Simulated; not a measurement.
# PtNa2, a composed functional: a self-consistent calculation at fixed positions

Program: an electronic-structure code (development build), plane waves with its own PAW datasets. The cell is a known structure type with other elements put in, at an estimated volume. It was generated, and needn't be a real material.

## Input

Lengths are in Å, energies in eV and positions fractional. Keys for the starting density, mixing and convergence are left out.

```yaml
crystal:
  lattice:
    - [0.0, 3.263095, 3.263095]
    - [3.263095, 0.0, 3.263095]
    - [3.263095, 3.263095, 0.0]
  atoms:
    - { symbol: Pt, position: [0.0, 0.0, 0.0] }
    - { symbol: Na, position: [0.25, 0.25, 0.25] }
    - { symbol: Na, position: [0.75, 0.75, 0.75] }
kpoints:
  mp_grid: { grid: [3, 3, 3], shift: [0, 0, 0] }
magnetization:
  spin_polarized: false
scf:
  occupations: { method: fermi_dirac }
hamiltonian:
  pseudopotentials: { kind: paw }
  xc: { preset: r2scan0, exx: 0.315 }
basis:
  ecutwfc: 500
```

## Result

The hybrid ran on the mesh above. Its free energy and density were then corrected to a 5×5×5 mesh, by adding the change that an r2SCAN run showed between the two meshes.

- Free energy: -15508.9490 eV per cell, -5169.6497 eV per atom (its zero depends on the PAW datasets)
- Valence electrons: 36
- k-points at the start of the run: 4
- Spin: not polarised

Electrons near each atom are the smooth valence density's integral over a sphere (radii in Å: Pt 1.40, Na 1.40). The spheres may overlap, only waves up to 11 Å⁻¹ are summed, and the values aren't ionic charges.

| Atom | Electrons |
|---|---|
| Pt 1 | 17.09 |
| Na 2 | 8.40 |
| Na 3 | 8.40 |

Long-wave Fourier components of the smooth valence density, as its integral over the cell times exp(-iG·r), in electrons:

| h k l | d, Å | Re | Im |
|---|---|---|---|
| 0 0 1 | 3.768 | 13.2 | 0.00 |
| 0 1 0 | 3.768 | 13.2 | 0.00 |
| 1 0 0 | 3.768 | 13.2 | 0.00 |
| 1 1 1 | 3.768 | 13.2 | 0.00 |
| 0 1 1 | 3.263 | -1.88 | 0.00 |
| 1 0 1 | 3.263 | -1.88 | 0.00 |
| 1 1 0 | 3.263 | -1.88 | 0.00 |
| 0 1 -1 | 2.307 | 19.8 | 0.00 |
| 1 0 -1 | 2.307 | 19.8 | 0.00 |
| 1 1 2 | 2.307 | 19.8 | 0.00 |
| 1 2 1 | 2.307 | 19.8 | 0.00 |
| 1 -1 0 | 2.307 | 19.8 | 0.00 |
| 2 1 1 | 2.307 | 19.8 | 0.00 |
| 0 1 2 | 1.968 | 6.21 | 0.00 |

This state isn't known to be the ground state.
